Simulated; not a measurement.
# Mn3ZnN, B3LYP: a self-consistent calculation at fixed positions

Program: an electronic-structure code (development build), plane waves with its own PAW datasets. The cell is strained, with displaced atoms. It was generated, and needn't be a real material.

## Input

Lengths are in Å, energies in eV and positions fractional. Keys for the starting density, mixing and convergence are left out.

```yaml
crystal:
  lattice:
    - [4.021379, -0.00644, -0.031823]
    - [-0.00644, 3.952179, 0.000276]
    - [-0.031823, 0.000276, 3.96583]
  atoms:
    - { symbol: Mn, position: [0.010668, 0.500447, 0.515508], spin: 4.5 }
    - { symbol: Mn, position: [0.499597, 0.024886, 0.503425], spin: -4.5 }
    - { symbol: Mn, position: [0.487975, 0.499003, 0.986521], spin: 4.5 }
    - { symbol: Zn, position: [0.006693, 0.969499, 0.996019] }
    - { symbol: "N", position: [0.488169, 0.493304, 0.466401] }
kpoints:
  mp_grid: { grid: [3, 3, 3], shift: [0, 0, 0] }
magnetization:
  spin_polarized: true
scf:
  occupations: { method: fermi_dirac }
hamiltonian:
  pseudopotentials: { kind: paw }
  xc: b3lyp
basis:
  ecutwfc: 420
```

## Result

The hybrid ran on the mesh above. Its free energy and density were then corrected to a 5×5×5 mesh, by adding the change that a BLYP run showed between the two meshes.

- Free energy: -15426.7256 eV per cell, -3085.3451 eV per atom (its zero depends on the PAW datasets)
- Valence electrons: 62
- k-points at the start of the run: 14
- Spin: collinear
- Total spin moment of the cell: about 3.3 μB

Electrons near each atom are the smooth valence density's integral over a sphere (radii in Å: Mn 1.40, Zn 1.40, N 1.02). The spheres may overlap, only waves up to 11 Å⁻¹ are summed, and the values aren't ionic charges. The spin moments are the program's own, from other spheres that don't overlap.

| Atom | Electrons | Spin moment, μB |
|---|---|---|
| Mn 1 | 14.65 | 3.32 |
| Mn 2 | 14.72 | -3.19 |
| Mn 3 | 14.73 | 3.27 |
| Zn 4 | 11.39 | -0.04 |
| N 5 | 5.22 | -0.03 |

Long-wave Fourier components of the smooth valence density, as its integral over the cell times exp(-iG·r), in electrons:

| h k l | d, Å | Re | Im |
|---|---|---|---|
| 1 0 0 | 4.021 | -6.27 | -2.47 |
| 0 0 1 | 3.966 | -6.13 | 1.84 |
| 0 1 0 | 3.952 | -6.54 | -0.24 |
| 1 0 -1 | 2.846 | 1.36 | -0.99 |
| 1 -1 0 | 2.823 | 1.34 | -2.04 |
| 1 1 0 | 2.814 | 1.44 | 4.67 |
| 1 0 1 | 2.801 | 1.53 | 0.66 |
| 0 1 1 | 2.799 | 1.29 | 2.47 |
| 0 1 -1 | 2.799 | 1.34 | 3.86 |
| 1 -1 -1 | 2.312 | 29.9 | 0.35 |
| 1 1 -1 | 2.307 | 30.1 | 0.22 |
| 1 -1 1 | 2.288 | 29.6 | -1.01 |
| 1 1 1 | 2.283 | 29.6 | -1.12 |
| 2 0 0 | 2.010 | 31.2 | -0.07 |

This state isn't known to be the ground state.
